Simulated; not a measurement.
# KS2Ti, a composed functional: a self-consistent calculation at fixed positions

Program: an electronic-structure code (development build), plane waves with its own PAW datasets. The cell is a known structure type with other elements put in, at an estimated volume. It was generated, and needn't be a real material.

## Input

Lengths are in Å, energies in eV and positions fractional. Keys for the starting density, mixing and convergence are left out.

```yaml
crystal:
  lattice:
    - [3.516893, 0.0, 0.0]
    - [-1.758447, 3.045725, 0.0]
    - [-1.758447, 1.015242, 8.180533]
  atoms:
    - { symbol: K, position: [0.5, 0.5, 0.5] }
    - { symbol: S, position: [0.264, 0.736, 0.792] }
    - { symbol: S, position: [0.736, 0.264, 0.208] }
    - { symbol: Ti, position: [0.0, 0.0, 0.0], spin: 1.0 }
kpoints:
  mp_grid: { grid: [6, 6, 3], shift: [0, 0, 0] }
magnetization:
  spin_polarized: true
scf:
  occupations: { method: cold, width: 0.131 }
hamiltonian:
  pseudopotentials: { kind: paw }
  xc: { exchange: pbe, correlation: pbe, exx: { coeff: 0.187 } }
basis:
  ecutwfc: 420
```

## Result

- Free energy: -5848.0157 eV per cell, -1462.0039 eV per atom (its zero depends on the PAW datasets)
- Energy extrapolated to zero smearing: -5848.0157 eV per cell
- Valence electrons: 33
- k-points at the start of the run: 34
- Spin: collinear
- Total spin moment of the cell: about 1.0 μB

Electrons near each atom are the smooth valence density's integral over a sphere (radii in Å: K 1.40, S 1.32, Ti 1.40). The spheres may overlap, only waves up to 11 Å⁻¹ are summed, and the values aren't ionic charges. The spin moments are the program's own, from other spheres that don't overlap.

| Atom | Electrons | Spin moment, μB |
|---|---|---|
| K 1 | 7.88 | 0.00 |
| S 2 | 5.34 | -0.03 |
| S 3 | 5.34 | -0.03 |
| Ti 4 | 10.54 | 0.85 |

Long-wave Fourier components of the smooth valence density, as its integral over the cell times exp(-iG·r), in electrons:

| h k l | d, Å | Re | Im |
|---|---|---|---|
| 0 0 1 | 8.181 | 5.79 | 0.00 |
| 0 0 2 | 4.090 | 7.97 | 0.00 |
| 1 0 0 | 3.022 | 1.69 | 0.00 |
| 1 -1 -1 | 3.022 | 1.69 | 0.00 |
| 0 1 0 | 3.022 | 1.69 | 0.00 |
| 1 0 -1 | 2.956 | 7.03 | 0.00 |
| 1 -1 0 | 2.956 | 7.03 | 0.00 |
| 0 1 1 | 2.956 | 7.03 | 0.00 |
| 0 1 -1 | 2.728 | 15.4 | 0.00 |
| 1 0 1 | 2.728 | 15.4 | 0.00 |
| 1 -1 -2 | 2.728 | 15.4 | 0.00 |
| 0 0 3 | 2.727 | -1.15 | 0.00 |
| 0 1 2 | 2.588 | 0.34 | 0.00 |
| 1 0 -2 | 2.588 | 0.34 | 0.00 |

This state isn't known to be the ground state.
